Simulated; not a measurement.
# CsEuCl3, PBE: a self-consistent calculation at fixed positions

Program: an electronic-structure code (development build), plane waves with its own PAW datasets. The cell matches entry 2101581 of the Crystallography Open Database, at 1.041 times its volume per atom.

## Input

Lengths are in Å, energies in eV and positions fractional. Keys for the starting density, mixing and convergence are left out.

```yaml
crystal:
  lattice:
    - [5.663535, 0.0, 0.0]
    - [0.0, 5.663535, 0.0]
    - [0.0, 0.0, 5.694954]
  atoms:
    - { symbol: Cs, position: [0.0, 0.0, 0.0] }
    - { symbol: Eu, position: [0.5, 0.5, 0.512] }
    - { symbol: Cl, position: [0.5, 0.5, 0.974] }
    - { symbol: Cl, position: [0.0, 0.5, 0.5] }
    - { symbol: Cl, position: [0.5, 0.0, 0.5] }
kpoints:
  mp_grid: { grid: [3, 3, 3], shift: [0.5, 0.5, 0.5] }
magnetization:
  spin_polarized: false
scf:
  occupations: { method: fermi_dirac, width: 0.1139 }
  lower_state_search: "off"
hamiltonian:
  pseudopotentials: { kind: paw }
  xc: pbe
basis:
  ecutwfc: 420
```

## Result

- Free energy: -17679.9187 eV per cell, -3535.9837 eV per atom (its zero depends on the PAW datasets)
- Energy extrapolated to zero smearing: -17679.3736 eV per cell
- Valence electrons: 47
- k-points at the start of the run: 6
- Spin: not polarised

Electrons near each atom are the smooth valence density's integral over a sphere (radii in Å: Cs 1.40, Eu 1.40, Cl 1.28). The spheres may overlap, only waves up to 11 Å⁻¹ are summed, and the values aren't ionic charges.

| Atom | Electrons |
|---|---|
| Cs 1 | 6.67 |
| Eu 2 | 14.82 |
| Cl 3 | 6.25 |
| Cl 4 | 6.24 |
| Cl 5 | 6.24 |

Long-wave Fourier components of the smooth valence density, as its integral over the cell times exp(-iG·r), in electrons:

| h k l | d, Å | Re | Im |
|---|---|---|---|
| 0 0 1 | 5.695 | -13.6 | 2.04 |
| 0 1 0 | 5.663 | -13.6 | 0.00 |
| 1 0 0 | 5.663 | -13.6 | 0.00 |
| 0 1 1 | 4.016 | 11.8 | -1.72 |
| 0 1 -1 | 4.016 | 11.8 | 1.72 |
| 1 0 1 | 4.016 | 11.8 | -1.72 |
| 1 0 -1 | 4.016 | 11.8 | 1.72 |
| 1 1 0 | 4.005 | 11.7 | 0.00 |
| 1 -1 0 | 4.005 | 11.7 | 0.00 |
| 1 1 1 | 3.276 | 4.97 | 1.46 |
| 1 1 -1 | 3.276 | 4.97 | -1.46 |
| 1 -1 1 | 3.276 | 4.97 | 1.46 |
| 1 -1 -1 | 3.276 | 4.97 | -1.46 |
| 0 0 2 | 2.848 | 21.6 | -0.31 |

This state isn't known to be the ground state.
